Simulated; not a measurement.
# SnTl2As2Au6, PBE: a self-consistent calculation at fixed positions

Program: an electronic-structure code (development build), plane waves with its own PAW datasets. The cell is a known structure type with other elements put in, at an estimated volume. It was generated, and needn't be a real material.

## Input

Lengths are in Å, energies in eV and positions fractional. Keys for the starting density, mixing and convergence are left out.

```yaml
crystal:
  lattice:
    - [6.620689, 0.0, 0.0]
    - [-3.310344, 5.733685, 0.0]
    - [0.0, 0.0, 7.100391]
  atoms:
    - { symbol: Sn, position: [0.0, 0.0, 0.0] }
    - { symbol: Tl, position: [0.33333, 0.66667, 0.3823] }
    - { symbol: Tl, position: [0.66667, 0.33333, 0.6177] }
    - { symbol: As, position: [0.33333, 0.66667, 0.9266] }
    - { symbol: As, position: [0.66667, 0.33333, 0.0734] }
    - { symbol: Au, position: [0.2051, 0.3346, 0.7684] }
    - { symbol: Au, position: [0.6654, 0.8705, 0.7684] }
    - { symbol: Au, position: [0.1295, 0.7949, 0.7684] }
    - { symbol: Au, position: [0.7949, 0.6654, 0.2316] }
    - { symbol: Au, position: [0.3346, 0.1295, 0.2316] }
    - { symbol: Au, position: [0.8705, 0.2051, 0.2316] }
kpoints:
  mp_grid: { grid: [3, 3, 3], shift: [0.0, 0.0, 0.0] }
magnetization:
  spin_polarized: false
scf:
  occupations: { method: fermi_dirac, width: 0.0323 }
  lower_state_search: "off"
hamiltonian:
  pseudopotentials: { kind: paw }
  xc: pbe
basis:
  ecutwfc: 420
```

## Result

- Free energy: -117515.4594 eV per cell, -10683.2236 eV per atom (its zero depends on the PAW datasets)
- Energy extrapolated to zero smearing: -117515.4530 eV per cell
- Valence electrons: 184
- k-points at the start of the run: 8
- Spin: not polarised

Electrons near each atom are the smooth valence density's integral over a sphere (radii in Å: Sn 1.40, Tl 1.40, As 1.40, Au 1.40). The spheres may overlap, only waves up to 11 Å⁻¹ are summed, and the values aren't ionic charges.

| Atom | Electrons |
|---|---|
| Sn 1 | 12.74 |
| Tl 2 | 11.17 |
| Tl 3 | 11.17 |
| As 4 | 14.85 |
| As 5 | 14.85 |
| Au 6 | 18.01 |
| Au 7 | 18.01 |
| Au 8 | 18.01 |
| Au 9 | 18.01 |
| Au 10 | 18.01 |
| Au 11 | 18.01 |

Long-wave Fourier components of the smooth valence density, as its integral over the cell times exp(-iG·r), in electrons:

| h k l | d, Å | Re | Im |
|---|---|---|---|
| 0 0 1 | 7.100 | 32.3 | 0.00 |
| 1 0 0 | 5.734 | 2.94 | 0.00 |
| 0 1 0 | 5.734 | 2.94 | 0.00 |
| 1 -1 0 | 5.734 | 2.94 | 0.00 |
| 0 1 1 | 4.461 | -14.9 | 0.00 |
| 0 1 -1 | 4.461 | 31.2 | 0.00 |
| 1 0 1 | 4.461 | 31.2 | 0.00 |
| 1 0 -1 | 4.461 | -14.9 | 0.00 |
| 1 -1 1 | 4.461 | -14.9 | 0.00 |
| 1 -1 -1 | 4.461 | 31.2 | 0.00 |
| 0 0 2 | 3.550 | -53.5 | 0.00 |
| 1 1 0 | 3.310 | 18.5 | 0.00 |
| 2 -1 0 | 3.310 | 18.5 | 0.00 |
| 1 -2 0 | 3.310 | 18.5 | 0.00 |

This state isn't known to be the ground state.
